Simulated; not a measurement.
# TmTe, a composed functional: a self-consistent calculation at fixed positions

Program: an electronic-structure code (development build), plane waves with its own PAW datasets. The cell is a known structure type with other elements put in, then strained and with its atoms displaced. It was generated, and needn't be a real material.

## Input

Lengths are in Å, energies in eV and positions fractional. Keys for the starting density, mixing and convergence are left out.

```yaml
crystal:
  lattice:
    - [4.109736, 0.146238, -0.009469]
    - [0.146238, 4.119837, -0.153814]
    - [-0.009469, -0.153814, 4.122472]
  atoms:
    - { symbol: Tm, position: [0.501402, 0.493614, 0.48094] }
    - { symbol: Te, position: [0.982192, 0.020973, 0.012825] }
kpoints:
  mp_grid: { grid: [5, 5, 5], shift: [0.0, 0.5, 0.0] }
magnetization:
  spin_polarized: false
scf:
  occupations: { method: fermi_dirac, width: 0.0719 }
  lower_state_search: "off"
hamiltonian:
  pseudopotentials: { kind: paw }
  xc: { exchange: { pbe: 0.87, b88: 0.13 }, correlation: pbe }
basis:
  ecutwfc: 420
```

## Result

- Free energy: -19900.7167 eV per cell, -9950.3584 eV per atom (its zero depends on the PAW datasets)
- Energy extrapolated to zero smearing: -19900.5867 eV per cell
- Valence electrons: 39
- k-points at the start of the run: 63
- Spin: not polarised

Electrons near each atom are the smooth valence density's integral over a sphere (radii in Å: Tm 1.40, Te 1.40). The spheres may overlap, only waves up to 11 Å⁻¹ are summed, and the values aren't ionic charges.

| Atom | Electrons |
|---|---|
| Tm 1 | 20.75 |
| Te 2 | 14.13 |

Long-wave Fourier components of the smooth valence density, as the integral over the cell of the density times exp(-iG·r), in electrons:

| h k l | d, Å | Re | Im |
|---|---|---|---|
| 0 0 1 | 4.114 | -6.28 | -3.16 |
| 0 1 0 | 4.104 | -6.48 | -2.31 |
| 1 0 0 | 4.102 | -6.45 | 1.50 |
| 0 1 -1 | 3.020 | 25.3 | -1.75 |
| 1 1 0 | 3.010 | 25.3 | 0.31 |
| 1 0 -1 | 2.906 | 24.4 | -0.25 |
| 1 0 1 | 2.904 | 24.6 | 2.01 |
| 1 -1 0 | 2.804 | 23.7 | 1.38 |
| 0 1 1 | 2.803 | 23.6 | 0.57 |
| 1 1 -1 | 2.495 | -6.38 | 1.72 |
| 1 -1 1 | 2.373 | -6.42 | 0.22 |
| 1 1 1 | 2.368 | -6.24 | -2.78 |
| 1 -1 -1 | 2.264 | -6.46 | 4.39 |
| 0 0 2 | 2.057 | 17.8 | 1.88 |

This state isn't known to be the ground state. Spin polarisation was switched off, and a magnetic state may lie much lower.
